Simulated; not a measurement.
# SnMg2, a composed functional: a self-consistent calculation at fixed positions

Program: an electronic-structure code (development build), plane waves with its own PAW datasets. The cell matches entry 1523289 of the Crystallography Open Database, at 1.039 times its volume per atom.

## Input

Lengths are in Å, energies in eV and positions fractional. Keys for the starting density, mixing and convergence are left out.

```yaml
crystal:
  lattice:
    - [0.0, 3.412849, 3.412849]
    - [3.412849, 0.0, 3.412849]
    - [3.412849, 3.412849, 0.0]
  atoms:
    - { symbol: Sn, position: [0.0, 0.0, 0.0] }
    - { symbol: Mg, position: [0.25, 0.25, 0.25] }
    - { symbol: Mg, position: [0.75, 0.75, 0.75] }
kpoints:
  mp_grid: { grid: [3, 3, 3], shift: [0, 0, 0] }
magnetization:
  spin_polarized: false
scf:
  occupations: { method: fermi_dirac }
hamiltonian:
  pseudopotentials: { kind: paw }
  xc: { preset: r2scan0, exx: 0.378 }
basis:
  ecutwfc: 500
```

## Result

The hybrid ran on the mesh above. Its free energy and density were then corrected to a 5×5×5 mesh, by adding the change that an r2SCAN run showed between the two meshes.

- Free energy: -9891.5626 eV per cell, -3297.1875 eV per atom (its zero depends on the PAW datasets)
- Valence electrons: 34
- k-points at the start of the run: 4
- Spin: not polarised

Electrons near each atom are the smooth valence density's integral over a sphere (radii in Å: Sn 1.40, Mg 1.40). The spheres may overlap, only waves up to 11 Å⁻¹ are summed, and the values aren't ionic charges.

| Atom | Electrons |
|---|---|
| Sn 1 | 12.43 |
| Mg 2 | 8.79 |
| Mg 3 | 8.79 |

Long-wave Fourier components of the smooth valence density, as its integral over the cell times exp(-iG·r), in electrons:

| h k l | d, Å | Re | Im |
|---|---|---|---|
| 0 0 1 | 3.941 | 10.1 | 0.00 |
| 0 1 0 | 3.941 | 10.1 | 0.00 |
| 1 0 0 | 3.941 | 10.1 | 0.00 |
| 1 1 1 | 3.941 | 10.1 | 0.00 |
| 0 1 1 | 3.413 | -5.71 | 0.00 |
| 1 0 1 | 3.413 | -5.71 | 0.00 |
| 1 1 0 | 3.413 | -5.71 | 0.00 |
| 0 1 -1 | 2.413 | 19.2 | 0.00 |
| 1 0 -1 | 2.413 | 19.2 | 0.00 |
| 1 1 2 | 2.413 | 19.2 | 0.00 |
| 1 2 1 | 2.413 | 19.2 | 0.00 |
| 1 -1 0 | 2.413 | 19.2 | 0.00 |
| 2 1 1 | 2.413 | 19.2 | 0.00 |
| 0 1 2 | 2.058 | 5.28 | 0.00 |

This state isn't known to be the ground state.
